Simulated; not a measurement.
# IrCl2, r2SCAN: a self-consistent calculation at fixed positions

Program: an electronic-structure code (development build), plane waves with its own PAW datasets. The system is an isolated atom, molecule or cluster in a periodic box.

## Input

Lengths are in Å, energies in eV and positions fractional. Keys for the starting density, mixing and convergence are left out.

```yaml
crystal:
  lattice:
    - [10.944044, 0.0, 0.0]
    - [0.0, 14.804888, 0.0]
    - [0.0, 0.0, 10.522206]
  atoms:
    - { symbol: Ir, position: [0.492500718, 0.501971704, 0.505731653] }
    - { symbol: Cl, position: [0.535840683, 0.656884957, 0.482767548] }
    - { symbol: Cl, position: [0.464159317, 0.343115043, 0.517232452] }
kpoints:
  mp_grid: { grid: [1, 1, 1], shift: [0.0, 0.0, 0.0] }
magnetization:
  spin_polarized: false
scf:
  occupations: { method: fermi_dirac }
  lower_state_search: "off"
hamiltonian:
  pseudopotentials: { kind: paw }
  xc: r2scan
basis:
  ecutwfc: 500
```

## Result

- Free energy: -14112.2689 eV per cell, -4704.0896 eV per atom (its zero depends on the PAW datasets)
- Energy extrapolated to zero smearing: -14112.0715 eV per cell
- Valence electrons: 31
- k-points at the start of the run: 1
- Spin: not polarised

Electrons near each atom are the smooth valence density's integral over a sphere (radii in Å: Ir 1.40, Cl 1.28). The spheres may overlap, only waves up to 11 Å⁻¹ are summed, and the values aren't ionic charges.

| Atom | Electrons |
|---|---|
| Ir 1 | 15.40 |
| Cl 2 | 6.10 |
| Cl 3 | 6.09 |

Long-wave Fourier components of the smooth valence density, as its integral over the cell times exp(-iG·r), in electrons:

| h k l | d, Å | Re | Im |
|---|---|---|---|
| 0 1 0 | 14.805 | -24.1 | 0.20 |
| 1 0 0 | 10.944 | -29.1 | -0.76 |
| 0 0 1 | 10.522 | -29.2 | 0.58 |
| 1 1 0 | 8.801 | 20.3 | 0.55 |
| 1 -1 0 | 8.801 | 25.1 | 0.93 |
| 0 1 1 | 8.577 | 23.9 | -0.75 |
| 0 1 -1 | 8.577 | 21.6 | 0.37 |
| 1 0 1 | 7.585 | 27.8 | 0.17 |
| 1 0 -1 | 7.585 | 27.1 | 1.27 |
| 0 2 0 | 7.402 | 10.5 | -0.37 |
| 1 1 1 | 6.751 | -20.5 | 0.02 |
| 1 1 -1 | 6.751 | -18.0 | -1.06 |
| 1 -1 1 | 6.751 | -22.8 | -0.35 |
| 1 -1 -1 | 6.751 | -24.6 | -1.42 |

This state isn't known to be the ground state.
